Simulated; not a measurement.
# Ga4Sr4Li4, revPBE: a self-consistent calculation at fixed positions

Program: an electronic-structure code (development build), plane waves with its own PAW datasets. The cell is a known structure type with other elements put in, then strained and with its atoms displaced. It was generated, and needn't be a real material.

## Input

Lengths are in Å, energies in eV and positions fractional. Keys for the starting density, mixing and convergence are left out.

```yaml
crystal:
  lattice:
    - [7.530889, -0.007275, -0.011806]
    - [-0.004297, 4.42768, 0.018704]
    - [-0.012416, 0.033303, 7.924929]
  atoms:
    - { symbol: Ga, position: [0.270088, 0.2395, 0.409194] }
    - { symbol: Ga, position: [0.216417, 0.746446, 0.914463] }
    - { symbol: Ga, position: [0.77268, 0.262868, 0.093715] }
    - { symbol: Ga, position: [0.733043, 0.746377, 0.602855] }
    - { symbol: Sr, position: [0.000255, 0.26698, 0.70757] }
    - { symbol: Sr, position: [0.490125, 0.745971, 0.210743] }
    - { symbol: Sr, position: [0.50968, 0.252664, 0.792678] }
    - { symbol: Sr, position: [0.989556, 0.744233, 0.305424] }
    - { symbol: Li, position: [0.152593, 0.245318, 0.07231] }
    - { symbol: Li, position: [0.347962, 0.748197, 0.575035] }
    - { symbol: Li, position: [0.656082, 0.256104, 0.427351] }
    - { symbol: Li, position: [0.835281, 0.730469, 0.93545] }
kpoints:
  mp_grid: { grid: [3, 4, 3], shift: [0.5, 0.0, 0.5] }
magnetization:
  spin_polarized: false
scf:
  occupations: { method: fermi_dirac }
  lower_state_search: "off"
hamiltonian:
  pseudopotentials: { kind: paw }
  xc: revpbe
basis:
  ecutwfc: 420
```

## Result

- Free energy: -30166.3399 eV per cell, -2513.8617 eV per atom (its zero depends on the PAW datasets)
- Energy extrapolated to zero smearing: -30166.1464 eV per cell
- Valence electrons: 104
- k-points at the start of the run: 19
- Spin: not polarised

Electrons near each atom are the smooth valence density's integral over a sphere (radii in Å: Ga 1.40, Sr 1.40, Li 1.40). The spheres may overlap, only waves up to 11 Å⁻¹ are summed, and the values aren't ionic charges.

| Atom | Electrons |
|---|---|
| Ga 1 | 11.98 |
| Ga 2 | 11.96 |
| Ga 3 | 11.98 |
| Ga 4 | 12.01 |
| Sr 5 | 8.15 |
| Sr 6 | 8.14 |
| Sr 7 | 8.12 |
| Sr 8 | 8.13 |
| Li 9 | 2.85 |
| Li 10 | 2.81 |
| Li 11 | 2.81 |
| Li 12 | 2.87 |

Long-wave Fourier components of the smooth valence density, as its integral over the cell times exp(-iG·r), in electrons:

| h k l | d, Å | Re | Im |
|---|---|---|---|
| 0 0 1 | 7.925 | -0.14 | 0.31 |
| 1 0 0 | 7.531 | 1.35 | 0.88 |
| 1 0 -1 | 5.468 | 3.57 | -0.23 |
| 1 0 1 | 5.450 | 0.96 | 0.67 |
| 0 1 0 | 4.428 | -2.21 | 0.06 |
| 0 0 2 | 3.962 | 1.08 | -0.15 |
| 0 1 1 | 3.879 | -4.76 | -0.46 |
| 0 1 -1 | 3.851 | 2.41 | 0.81 |
| 1 -1 0 | 3.820 | -0.91 | -2.58 |
| 1 1 0 | 3.814 | -0.81 | -1.12 |
| 2 0 0 | 3.765 | -19.1 | -0.25 |
| 1 0 -2 | 3.511 | -28.7 | -3.04 |
| 1 0 2 | 3.502 | 31.4 | -1.44 |
| 1 -1 -1 | 3.453 | -26.1 | -0.32 |

This state isn't known to be the ground state.
